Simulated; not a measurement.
# Ba2CuBrO2, HSE06: a self-consistent calculation at fixed positions

Program: an electronic-structure code (development build), plane waves with its own PAW datasets. The cell is strained, with displaced atoms. It was generated, and needn't be a real material.

## Input

Lengths are in Å, energies in eV and positions fractional. Keys for the starting density, mixing and convergence are left out.

```yaml
crystal:
  lattice:
    - [4.195016, 0.055096, -0.005846]
    - [-2.049794, 3.678882, 0.012038]
    - [-2.094993, 1.232037, 9.77073]
  atoms:
    - { symbol: Ba, position: [0.750745, 0.257159, 0.246447] }
    - { symbol: Ba, position: [0.254986, 0.765745, 0.757234] }
    - { symbol: Cu, position: [0.50311, 0.49572, 0.501907], spin: 1.0 }
    - { symbol: Br, position: [0.999557, 0.001962, 0.997407] }
    - { symbol: O, position: [0.424682, 0.550073, 0.311566] }
    - { symbol: O, position: [0.560248, 0.446885, 0.679934] }
kpoints:
  mp_grid: { grid: [3, 3, 1], shift: [0, 0, 0] }
magnetization:
  spin_polarized: true
scf:
  occupations: { method: fermi_dirac }
hamiltonian:
  pseudopotentials: { kind: paw }
  xc: hse06
basis:
  ecutwfc: 420
```

## Result

The hybrid ran on the mesh above. Its free energy and density were then corrected to a 5×5×2 mesh, by adding the change that a PBE run showed between the two meshes.

- Free energy: -22460.0414 eV per cell, -3743.3402 eV per atom (its zero depends on the PAW datasets)
- Valence electrons: 58
- k-points at the start of the run: 5
- Spin: collinear, with every site's spin moment under 0.01 μB

Electrons near each atom are the smooth valence density's integral over a sphere (radii in Å: Ba 1.40, Cu 1.40, Br 1.40, O 0.95). The spheres may overlap, only waves up to 11 Å⁻¹ are summed, and the values aren't ionic charges.

| Atom | Electrons |
|---|---|
| Ba 1 | 7.41 |
| Ba 2 | 7.39 |
| Cu 3 | 19.28 |
| Br 4 | 6.16 |
| O 5 | 5.70 |
| O 6 | 5.74 |

Long-wave Fourier components of the smooth valence density, as its integral over the cell times exp(-iG·r), in electrons:

| h k l | d, Å | Re | Im |
|---|---|---|---|
| 0 0 1 | 9.765 | -16.1 | 0.18 |
| 0 0 2 | 4.882 | 1.83 | -0.35 |
| 0 1 0 | 3.674 | -21.3 | -0.59 |
| 1 0 0 | 3.662 | -21.3 | -0.12 |
| 0 1 1 | 3.596 | 17.2 | 1.27 |
| 1 -1 -1 | 3.585 | -21.6 | 0.40 |
| 1 0 -1 | 3.579 | 17.9 | 0.03 |
| 1 -1 0 | 3.501 | 17.7 | -0.85 |
| 0 1 -1 | 3.300 | 27.6 | -0.01 |
| 1 0 1 | 3.296 | 26.5 | -0.65 |
| 0 0 3 | 3.255 | -3.42 | 1.50 |
| 1 -1 -2 | 3.244 | 26.3 | 0.19 |
| 0 1 2 | 3.139 | -8.53 | 0.34 |
| 1 0 -2 | 3.123 | -9.11 | -0.18 |

This state isn't known to be the ground state.
